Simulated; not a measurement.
# Cd4Mg2S8, a composed functional: a self-consistent calculation at fixed positions

Program: an electronic-structure code (development build), plane waves with its own PAW datasets. The cell is a known structure type with other elements put in, then strained and with its atoms displaced. It was generated, and needn't be a real material.

## Input

Lengths are in Å, energies in eV and positions fractional. Keys for the starting density, mixing and convergence are left out.

```yaml
crystal:
  lattice:
    - [-0.028598, 5.505897, 5.313964]
    - [5.573667, -0.06308, 5.348446]
    - [5.616516, 5.583229, -0.105929]
  atoms:
    - { symbol: Cd, position: [0.626395, 0.645427, 0.606747] }
    - { symbol: Cd, position: [0.13152, 0.610782, 0.655575] }
    - { symbol: Cd, position: [0.63756, 0.668311, 0.093168] }
    - { symbol: Cd, position: [0.626813, 0.097451, 0.670725] }
    - { symbol: Mg, position: [0.046452, 0.986118, 0.987273] }
    - { symbol: Mg, position: [0.224632, 0.280424, 0.23896] }
    - { symbol: S, position: [0.365897, 0.362052, 0.341534] }
    - { symbol: S, position: [0.357462, 0.864311, 0.900974] }
    - { symbol: S, position: [0.375208, 0.405022, 0.836005] }
    - { symbol: S, position: [0.870522, 0.40602, 0.851072] }
    - { symbol: S, position: [0.803626, 0.339297, 0.38128] }
    - { symbol: S, position: [0.903747, 0.873041, 0.881285] }
    - { symbol: S, position: [0.406869, 0.850096, 0.380913] }
    - { symbol: S, position: [0.880694, 0.889746, 0.351895] }
kpoints:
  mp_grid: { grid: [3, 3, 3], shift: [0.5, 0.5, 0.0] }
magnetization:
  spin_polarized: false
scf:
  occupations: { method: fermi_dirac }
  lower_state_search: "off"
hamiltonian:
  pseudopotentials: { kind: paw }
  xc: { exchange: r2scan, correlation: pbesol }
basis:
  ecutwfc: 500
```

## Result

- Free energy: -44238.2110 eV per cell, -3159.8722 eV per atom (its zero depends on the PAW datasets)
- Energy extrapolated to zero smearing: -44237.9783 eV per cell
- Valence electrons: 148
- k-points at the start of the run: 14
- Spin: not polarised

Electrons near each atom are the smooth valence density's integral over a sphere (radii in Å: Cd 1.40, Mg 1.40, S 1.32). The spheres may overlap, only waves up to 11 Å⁻¹ are summed, and the values aren't ionic charges.

| Atom | Electrons |
|---|---|
| Cd 1 | 18.60 |
| Cd 2 | 18.67 |
| Cd 3 | 18.60 |
| Cd 4 | 18.63 |
| Mg 5 | 9.63 |
| Mg 6 | 9.16 |
| S 7 | 5.24 |
| S 8 | 5.46 |
| S 9 | 5.35 |
| S 10 | 5.21 |
| S 11 | 5.25 |
| S 12 | 5.37 |
| S 13 | 5.22 |
| S 14 | 5.15 |

Long-wave Fourier components of the smooth valence density, as its integral over the cell times exp(-iG·r), in electrons:

| h k l | d, Å | Re | Im |
|---|---|---|---|
| 0 0 1 | 6.463 | -7.95 | 23.5 |
| 0 1 0 | 6.396 | -12.3 | 24.1 |
| 1 0 0 | 6.341 | -16.0 | 15.4 |
| 1 1 1 | 6.296 | -20.8 | -12.7 |
| 0 1 1 | 5.609 | 0.42 | 2.31 |
| 1 0 1 | 5.575 | 2.09 | -3.32 |
| 1 1 0 | 5.383 | -7.60 | 0.51 |
| 1 1 2 | 3.958 | 13.6 | -14.4 |
| 1 -1 0 | 3.950 | 14.9 | 9.02 |
| 0 1 -1 | 3.923 | 18.2 | 3.44 |
| 1 0 -1 | 3.909 | 15.6 | -1.30 |
| 1 2 1 | 3.859 | 13.5 | -5.09 |
| 2 1 1 | 3.824 | 16.6 | -8.66 |
| 0 1 2 | 3.390 | 27.0 | 36.0 |

This state isn't known to be the ground state.
